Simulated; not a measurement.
# KF3Co, RPBE with spin-orbit coupling: a self-consistent calculation at fixed positions

Program: an electronic-structure code (development build), plane waves with its own PAW datasets. The cell is strained, with displaced atoms. It was generated, and needn't be a real material.

## Input

Lengths are in Å, energies in eV and positions fractional. Keys for the starting density, mixing and convergence are left out.

```yaml
crystal:
  lattice:
    - [4.061704, 0.045939, -0.020813]
    - [0.045939, 4.159967, 0.066481]
    - [-0.020813, 0.066481, 4.012282]
  atoms:
    - { symbol: K, position: [0.979364, 0.001042, 0.999282] }
    - { symbol: F, position: [0.958215, 0.508506, 0.509824] }
    - { symbol: F, position: [0.536275, 0.940386, 0.468767] }
    - { symbol: F, position: [0.526463, 0.526859, 0.963479] }
    - { symbol: Co, position: [0.400328, 0.456848, 0.438712], spin: 3, spin_axis: [-0.00519, 0.01657, 0.99985] }
kpoints:
  mp_grid: { grid: [5, 4, 5], shift: [0.5, 0.5, 0.0] }
magnetization:
  noncollinear: true
  spin_orbit: true
scf:
  occupations: { method: fermi_dirac, width: 0.0644 }
hamiltonian:
  pseudopotentials: { kind: paw_fr }
  xc: rpbe
basis:
  ecutwfc: 420
```

## Result

- Free energy: -9106.3706 eV per cell, -1821.2741 eV per atom (its zero depends on the PAW datasets)
- Energy extrapolated to zero smearing: -9106.3689 eV per cell
- Valence electrons: 47
- k-points at the start of the run: 100
- Spin: spinor wavefunctions
- Total spin moment of the cell: about (-2.9, 0.1, 0.8) μB

Electrons near each atom are the smooth valence density's integral over a sphere (radii in Å: K 1.40, F 0.96, Co 1.39). The spheres may overlap, only waves up to 11 Å⁻¹ are summed, and the values aren't ionic charges. The spin moments are the program's own, under a smooth weight round each atom that overlaps its neighbours', so an atom can show some of a neighbour's spin and they needn't add up to the total.

| Atom | Electrons | Spin moment (x, y, z), μB |
|---|---|---|
| K 1 | 7.87 | 0.00, 0.00, 0.00 |
| F 2 | 6.75 | -0.29, 0.01, 0.08 |
| F 3 | 6.71 | -0.17, 0.00, 0.04 |
| F 4 | 6.73 | -0.21, 0.00, 0.06 |
| Co 5 | 16.47 | -2.49, 0.05, 0.64 |

Long-wave Fourier components of the smooth valence density, as its integral over the cell times exp(-iG·r), in electrons:

| h k l | d, Å | Re | Im |
|---|---|---|---|
| 0 1 0 | 4.157 | -13.7 | -0.13 |
| 1 0 0 | 4.061 | -11.3 | -3.33 |
| 0 0 1 | 4.011 | -12.8 | -4.62 |
| 1 1 0 | 2.938 | 6.99 | 6.54 |
| 0 1 1 | 2.935 | 10.0 | 3.58 |
| 1 -1 0 | 2.873 | 12.0 | 6.32 |
| 1 0 -1 | 2.869 | 11.5 | 1.68 |
| 0 1 -1 | 2.840 | 12.0 | -0.26 |
| 1 0 1 | 2.838 | 5.91 | 9.36 |
| 1 1 1 | 2.388 | 14.7 | -8.25 |
| 1 -1 -1 | 2.370 | 5.21 | -1.88 |
| 1 1 -1 | 2.353 | 7.51 | -6.41 |
| 1 -1 1 | 2.303 | 8.96 | -6.35 |
| 0 2 0 | 2.079 | 22.7 | 6.13 |

A later search on this cell and these settings reached a state 2.2 meV per atom lower, so the state above isn't the ground state.
